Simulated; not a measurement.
# Cr2Ce2S4N2, a composed functional: a self-consistent calculation at fixed positions

Program: an electronic-structure code (development build), plane waves with its own PAW datasets. The cell is a known structure type with other elements put in, at an estimated volume. It was generated, and needn't be a real material.

## Input

Lengths are in Å, energies in eV and positions fractional. Keys for the starting density, mixing and convergence are left out.

```yaml
crystal:
  lattice:
    - [0.0, 0.0, 3.670868]
    - [0.009626, -7.881997, 0.0]
    - [5.709028, 0.0, 1.835434]
  atoms:
    - { symbol: Cr, position: [0.5, 0.5, 0.0] }
    - { symbol: Cr, position: [0.0, 0.0, 0.0] }
    - { symbol: Ce, position: [0.26555, 0.79203, 0.4689] }
    - { symbol: Ce, position: [0.73445, 0.20797, 0.5311] }
    - { symbol: S, position: [0.5426, 0.8019, 0.9148] }
    - { symbol: S, position: [0.4574, 0.1981, 0.0852] }
    - { symbol: "N", position: [0.8348, 0.9404, 0.3304] }
    - { symbol: "N", position: [0.1652, 0.0596, 0.6696] }
    - { symbol: S, position: [0.865, 0.5299, 0.27] }
    - { symbol: S, position: [0.135, 0.4701, 0.73] }
kpoints:
  mp_grid: { grid: [5, 3, 3], shift: [0.5, 0.5, 0.0] }
magnetization:
  spin_polarized: false
scf:
  occupations: { method: fermi_dirac }
  lower_state_search: "off"
hamiltonian:
  pseudopotentials: { kind: paw }
  xc: { exchange: { pbe: 0.29, b88: 0.71 }, correlation: pbe }
basis:
  ecutwfc: 420
```

## Result

- Free energy: -24349.3930 eV per cell, -2434.9393 eV per atom (its zero depends on the PAW datasets)
- Energy extrapolated to zero smearing: -24349.1168 eV per cell
- Valence electrons: 86
- k-points at the start of the run: 23
- Spin: not polarised

Electrons near each atom are the smooth valence density's integral over a sphere (radii in Å: Cr 1.40, Ce 1.40, S 1.32, N 1.02). The spheres may overlap, only waves up to 11 Å⁻¹ are summed, and the values aren't ionic charges.

| Atom | Electrons |
|---|---|
| Cr 1 | 13.46 |
| Cr 2 | 13.77 |
| Ce 3 | 9.41 |
| Ce 4 | 9.41 |
| S 5 | 5.38 |
| S 6 | 5.38 |
| N 7 | 4.87 |
| N 8 | 4.87 |
| S 9 | 5.40 |
| S 10 | 5.40 |

Long-wave Fourier components of the smooth valence density, as its integral over the cell times exp(-iG·r), in electrons:

| h k l | d, Å | Re | Im |
|---|---|---|---|
| 0 1 0 | 7.882 | 7.12 | 0.00 |
| 0 0 1 | 5.709 | 9.74 | 0.00 |
| 0 1 1 | 4.626 | -1.35 | 0.00 |
| 0 1 -1 | 4.621 | -7.66 | 0.00 |
| 0 2 0 | 3.941 | 17.3 | 0.00 |
| 1 0 0 | 3.495 | 0.82 | 0.00 |
| 1 0 1 | 3.495 | 0.82 | 0.00 |
| 0 2 1 | 3.245 | 22.2 | 0.00 |
| 0 2 -1 | 3.241 | 19.5 | 0.00 |
| 1 1 1 | 3.195 | 11.9 | 0.00 |
| 1 -1 0 | 3.195 | 11.9 | 0.00 |
| 1 1 0 | 3.194 | 22.1 | 0.00 |
| 1 -1 1 | 3.194 | 22.1 | 0.00 |
| 0 0 2 | 2.854 | 19.9 | 0.00 |

This state isn't known to be the ground state.
